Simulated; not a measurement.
# Al7Sc6, r2SCAN: a self-consistent calculation at fixed positions

Program: an electronic-structure code (development build), plane waves with its own PAW datasets. The cell is a known structure type with other elements put in, at an estimated volume. It was generated, and needn't be a real material.

## Input

Lengths are in Å, energies in eV and positions fractional. Keys for the starting density, mixing and convergence are left out.

```yaml
crystal:
  lattice:
    - [2.56101, 4.435795, 0.0]
    - [-2.56101, 4.435795, 0.0]
    - [0.0, -2.957197, 9.183849]
  atoms:
    - { symbol: Al, position: [0.0895, 0.0895, 0.7686] }
    - { symbol: Al, position: [0.5896, 0.0895, 0.7686] }
    - { symbol: Al, position: [0.0895, 0.5896, 0.7686] }
    - { symbol: Al, position: [0.4104, 0.9105, 0.2314] }
    - { symbol: Al, position: [0.9105, 0.9105, 0.2314] }
    - { symbol: Al, position: [0.9105, 0.4104, 0.2314] }
    - { symbol: Sc, position: [0.1655, 0.1655, 0.4965] }
    - { symbol: Sc, position: [0.8345, 0.8345, 0.5035] }
    - { symbol: Al, position: [0.0, 0.0, 0.0] }
    - { symbol: Sc, position: [0.4518, 0.4518, 0.3554] }
    - { symbol: Sc, position: [0.5482, 0.5482, 0.6446] }
    - { symbol: Sc, position: [0.3483, 0.3483, 0.0449] }
    - { symbol: Sc, position: [0.6517, 0.6517, 0.9551] }
kpoints:
  mp_grid: { grid: [4, 4, 2], shift: [0.5, 0.5, 0.5] }
magnetization:
  spin_polarized: false
scf:
  occupations: { method: gaussian, width: 0.0592 }
  lower_state_search: "off"
hamiltonian:
  pseudopotentials: { kind: paw }
  xc: r2scan
basis:
  ecutwfc: 500
```

## Result

- Free energy: -16629.7730 eV per cell, -1279.2133 eV per atom (its zero depends on the PAW datasets)
- Energy extrapolated to zero smearing: -16629.7629 eV per cell
- Valence electrons: 87
- k-points at the start of the run: 10
- Spin: not polarised

Electrons near each atom are the smooth valence density's integral over a sphere (radii in Å: Al 1.40, Sc 1.40). The spheres may overlap, only waves up to 11 Å⁻¹ are summed, and the values aren't ionic charges.

| Atom | Electrons |
|---|---|
| Al 1 | 2.58 |
| Al 2 | 2.58 |
| Al 3 | 2.58 |
| Al 4 | 2.58 |
| Al 5 | 2.58 |
| Al 6 | 2.58 |
| Sc 7 | 9.74 |
| Sc 8 | 9.74 |
| Al 9 | 2.49 |
| Sc 10 | 9.85 |
| Sc 11 | 9.85 |
| Sc 12 | 9.70 |
| Sc 13 | 9.70 |

Long-wave Fourier components of the smooth valence density, as its integral over the cell times exp(-iG·r), in electrons:

| h k l | d, Å | Re | Im |
|---|---|---|---|
| 0 0 1 | 9.184 | -9.12 | 0.00 |
| 0 0 2 | 4.592 | 19.4 | 0.00 |
| 0 1 0 | 4.379 | -13.0 | 0.00 |
| 1 1 -1 | 4.379 | -13.0 | 0.00 |
| 1 0 0 | 4.379 | -13.0 | 0.00 |
| 0 1 -1 | 4.222 | 0.28 | 0.00 |
| 1 1 0 | 4.222 | 0.29 | 0.00 |
| 1 0 -1 | 4.222 | 0.28 | 0.00 |
| 0 1 1 | 3.729 | -11.8 | 0.00 |
| 1 1 -2 | 3.729 | -11.8 | 0.00 |
| 1 0 1 | 3.729 | -11.8 | 0.00 |
| 0 1 -2 | 3.455 | 4.15 | 0.00 |
| 1 1 1 | 3.455 | 4.15 | 0.00 |
| 1 0 -2 | 3.455 | 4.15 | 0.00 |

This state isn't known to be the ground state.
